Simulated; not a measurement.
# K2Cr2S4, a composed functional: a self-consistent calculation at fixed positions

Program: an electronic-structure code (development build), plane waves with its own PAW datasets. The cell is a known structure type with other elements put in, then strained and with its atoms displaced. It was generated, and needn't be a real material.

## Input

Lengths are in Å, energies in eV and positions fractional. Keys for the starting density, mixing and convergence are left out.

```yaml
crystal:
  lattice:
    - [4.244197, 0.026329, 0.022598]
    - [0.029628, 4.659318, 0.048538]
    - [0.050084, 0.0956, 9.802836]
  atoms:
    - { symbol: K, position: [0.274871, 0.694442, 0.320164] }
    - { symbol: K, position: [0.735892, 0.228343, 0.66908] }
    - { symbol: Cr, position: [0.766873, 0.244126, 0.094894] }
    - { symbol: Cr, position: [0.184642, 0.759269, 0.915918] }
    - { symbol: S, position: [0.756123, 0.716597, 0.060923] }
    - { symbol: S, position: [0.257913, 0.261583, 0.942503] }
    - { symbol: S, position: [0.778694, 0.272903, 0.333105] }
    - { symbol: S, position: [0.248404, 0.742697, 0.634193] }
kpoints:
  mp_grid: { grid: [4, 4, 2], shift: [0.5, 0.0, 0.5] }
magnetization:
  spin_polarized: false
scf:
  occupations: { method: gaussian, width: 0.231 }
  lower_state_search: "off"
hamiltonian:
  pseudopotentials: { kind: paw }
  xc: { exchange: pbe, correlation: lyp }
basis:
  ecutwfc: 420
```

## Result

- Free energy: -13451.0802 eV per cell, -1681.3850 eV per atom (its zero depends on the PAW datasets)
- Energy extrapolated to zero smearing: -13450.8926 eV per cell
- Valence electrons: 70
- k-points at the start of the run: 16
- Spin: not polarised

Electrons near each atom are the smooth valence density's integral over a sphere (radii in Å: K 1.40, Cr 1.40, S 1.32). The spheres may overlap, only waves up to 11 Å⁻¹ are summed, and the values aren't ionic charges.

| Atom | Electrons |
|---|---|
| K 1 | 7.89 |
| K 2 | 7.85 |
| Cr 3 | 13.30 |
| Cr 4 | 13.18 |
| S 5 | 5.49 |
| S 6 | 5.39 |
| S 7 | 5.24 |
| S 8 | 5.13 |

Long-wave Fourier components of the smooth valence density, as its integral over the cell times exp(-iG·r), in electrons:

| h k l | d, Å | Re | Im |
|---|---|---|---|
| 0 0 1 | 9.801 | 18.7 | -1.77 |
| 0 0 2 | 4.901 | 5.68 | -2.07 |
| 0 1 0 | 4.658 | -2.35 | -0.36 |
| 1 0 0 | 4.244 | 4.81 | 0.83 |
| 0 1 1 | 4.240 | -3.76 | 3.52 |
| 0 1 -1 | 4.175 | 5.25 | -3.32 |
| 1 0 1 | 3.909 | 13.9 | 1.83 |
| 1 0 -1 | 3.880 | -3.97 | -0.65 |
| 0 1 2 | 3.411 | -15.8 | 0.06 |
| 0 1 -2 | 3.343 | 17.5 | 3.75 |
| 0 0 3 | 3.267 | 16.8 | 3.06 |
| 1 0 2 | 3.224 | 26.8 | 0.96 |
| 1 0 -2 | 3.192 | -21.1 | -3.91 |
| 1 1 0 | 3.157 | 28.8 | 3.94 |

This state isn't known to be the ground state.
